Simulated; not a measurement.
# Cd2W2O8, BLYP +U: a self-consistent calculation at fixed positions

Program: an electronic-structure code (development build), plane waves with its own PAW datasets. The cell is strained, with displaced atoms. It was generated, and needn't be a real material.

## Input

Lengths are in Å, energies in eV and positions fractional. Keys for the starting density, mixing and convergence are left out.

```yaml
crystal:
  lattice:
    - [-0.027254, 5.158408, 0.001021]
    - [5.137278, -0.027254, 0.035098]
    - [2.517019, 2.564472, -5.505157]
  atoms:
    - { symbol: Cd, position: [0.37618, 0.10872, 0.739634] }
    - { symbol: Cd, position: [0.624725, 0.866874, 0.254653] }
    - { symbol: W, position: [0.875107, 0.630003, 0.752209] }
    - { symbol: W, position: [0.126806, 0.374988, 0.240357] }
    - { symbol: O, position: [0.932796, 0.259869, 0.922255] }
    - { symbol: O, position: [0.755074, 0.112681, 0.423479] }
    - { symbol: O, position: [0.624596, 0.817164, 0.92685] }
    - { symbol: O, position: [0.327734, 0.464251, 0.417519] }
    - { symbol: O, position: [0.055066, 0.748801, 0.073298] }
    - { symbol: O, position: [0.236501, 0.873312, 0.580282] }
    - { symbol: O, position: [0.360522, 0.190508, 0.084493] }
    - { symbol: O, position: [0.689006, 0.558302, 0.573292] }
kpoints:
  mp_grid: { grid: [4, 4, 3], shift: [0.0, 0.0, 0.0] }
magnetization:
  spin_polarized: false
scf:
  occupations: { method: cold, width: 0.0205 }
  lower_state_search: "off"
hamiltonian:
  pseudopotentials: { kind: paw }
  xc: blyp
  hubbard:
    projectors: all-electron-ortho-atomic
    sites: [{ species: W, l: d, u_eff: 1.6 }]
basis:
  ecutwfc: 420
```

## Result

- Free energy: -41909.2748 eV per cell, -3492.4396 eV per atom (its zero depends on the PAW datasets)
- Energy extrapolated to zero smearing: -41909.2748 eV per cell
- Valence electrons: 116
- k-points at the start of the run: 26
- Spin: not polarised

Electrons near each atom are the smooth valence density's integral over a sphere (radii in Å: Cd 1.40, W 1.40, O 0.95). The spheres may overlap, only waves up to 11 Å⁻¹ are summed, and the values aren't ionic charges.

| Atom | Electrons |
|---|---|
| Cd 1 | 18.78 |
| Cd 2 | 18.84 |
| W 3 | 12.93 |
| W 4 | 12.86 |
| O 5 | 5.68 |
| O 6 | 5.68 |
| O 7 | 5.70 |
| O 8 | 5.66 |
| O 9 | 5.68 |
| O 10 | 5.73 |
| O 11 | 5.75 |
| O 12 | 5.69 |

Eigenvalues of the Hubbard occupation matrices (for one spin):

- W 3 5d: 0.36 0.38 0.38 0.38 0.39
- W 4 5d: 0.36 0.37 0.38 0.38 0.39

Long-wave Fourier components of the smooth valence density, as its integral over the cell times exp(-iG·r), in electrons:

| h k l | d, Å | Re | Im |
|---|---|---|---|
| 0 0 1 | 5.523 | -0.80 | -0.39 |
| 0 1 0 | 4.682 | 11.3 | 3.06 |
| 1 0 0 | 4.675 | -10.6 | 0.31 |
| 1 0 1 | 4.673 | 11.5 | 0.48 |
| 0 1 1 | 4.633 | 7.38 | 1.30 |
| 1 -1 0 | 3.659 | -0.15 | 0.35 |
| 1 1 1 | 3.621 | 2.18 | -0.10 |
| 1 -1 1 | 3.064 | 40.3 | -2.12 |
| 1 1 0 | 3.042 | -39.1 | -1.52 |
| 1 -1 -1 | 3.037 | -40.3 | 3.74 |
| 1 1 2 | 3.014 | 39.1 | 4.10 |
| 0 1 -1 | 3.012 | -1.03 | -2.29 |
| 1 0 -1 | 2.998 | 1.69 | -0.66 |
| 1 0 2 | 2.996 | -2.77 | 0.48 |

This state isn't known to be the ground state.
